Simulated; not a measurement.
# Y4Eu4O8, r2SCAN: a self-consistent calculation at fixed positions

Program: an electronic-structure code (development build), plane waves with its own PAW datasets. The cell is a known structure type with other elements put in, then strained and with its atoms displaced. It was generated, and needn't be a real material.

## Input

Lengths are in Å, energies in eV and positions fractional. Keys for the starting density, mixing and convergence are left out.

```yaml
crystal:
  lattice:
    - [-0.096873, 6.903588, 3.619762]
    - [5.471434, -0.065568, 3.721461]
    - [5.467249, -0.084458, -3.484617]
  atoms:
    - { symbol: "Y", position: [0.637538, 0.672619, 0.075554] }
    - { symbol: "Y", position: [0.383316, 0.306461, 0.935901] }
    - { symbol: Eu, position: [0.131411, 0.451004, 0.316173] }
    - { symbol: Eu, position: [0.878519, 0.558263, 0.696305] }
    - { symbol: "Y", position: [0.082547, 0.95637, 0.788165] }
    - { symbol: "Y", position: [0.908783, 0.052142, 0.190698] }
    - { symbol: O, position: [0.625912, 0.945498, 0.272946] }
    - { symbol: O, position: [0.62761, 0.438585, 0.863443] }
    - { symbol: O, position: [0.375192, 0.066814, 0.723572] }
    - { symbol: O, position: [0.368565, 0.56379, 0.13935] }
    - { symbol: Eu, position: [0.625036, 0.189209, 0.55969] }
    - { symbol: Eu, position: [0.387681, 0.796397, 0.453851] }
    - { symbol: O, position: [0.116203, 0.166195, 0.044146] }
    - { symbol: O, position: [0.135585, 0.700594, 0.589209] }
    - { symbol: O, position: [0.863755, 0.836317, 0.947575] }
    - { symbol: O, position: [0.884434, 0.288655, 0.436353] }
kpoints:
  mp_grid: { grid: [3, 3, 4], shift: [0.0, 0.5, 0.0] }
magnetization:
  spin_polarized: false
scf:
  occupations: { method: gaussian, width: 0.0227 }
  lower_state_search: standard
hamiltonian:
  pseudopotentials: { kind: paw }
  xc: r2scan
basis:
  ecutwfc: 500
```

## Result

- Free energy: -55103.4729 eV per cell, -3443.9671 eV per atom (its zero depends on the PAW datasets)
- Energy extrapolated to zero smearing: -55103.4714 eV per cell
- Valence electrons: 160
- k-points at the start of the run: 19
- Spin: not polarised

Electrons near each atom are the smooth valence density's integral over a sphere (radii in Å: Y 1.40, Eu 1.40, O 0.95). The spheres may overlap, only waves up to 11 Å⁻¹ are summed, and the values aren't ionic charges.

| Atom | Electrons |
|---|---|
| Y 1 | 8.82 |
| Y 2 | 8.85 |
| Eu 3 | 14.84 |
| Eu 4 | 14.84 |
| Y 5 | 8.93 |
| Y 6 | 8.91 |
| O 7 | 5.62 |
| O 8 | 5.65 |
| O 9 | 5.61 |
| O 10 | 5.62 |
| Eu 11 | 14.85 |
| Eu 12 | 14.82 |
| O 13 | 5.66 |
| O 14 | 5.64 |
| O 15 | 5.66 |
| O 16 | 5.67 |

Long-wave Fourier components of the smooth valence density, as its integral over the cell times exp(-iG·r), in electrons:

| h k l | d, Å | Re | Im |
|---|---|---|---|
| 1 0 0 | 6.892 | 1.99 | 1.43 |
| 0 1 0 | 5.584 | -5.20 | -0.15 |
| 1 1 0 | 5.540 | -1.13 | 1.76 |
| 1 0 -1 | 5.507 | 10.9 | 1.06 |
| 0 1 1 | 5.468 | 0.82 | 0.10 |
| 0 0 1 | 5.427 | -9.96 | 2.30 |
| 1 -1 -1 | 4.343 | 3.32 | -2.30 |
| 1 1 1 | 4.226 | -0.65 | -0.05 |
| 1 -1 0 | 3.685 | -8.39 | 2.09 |
| 2 0 -1 | 3.674 | 8.48 | -0.46 |
| 2 1 0 | 3.646 | -5.38 | -1.34 |
| 1 0 1 | 3.603 | -4.88 | 2.70 |
| 1 1 -1 | 3.602 | -1.57 | 0.06 |
| 2 0 0 | 3.446 | 5.77 | 0.23 |

This state isn't known to be the ground state.
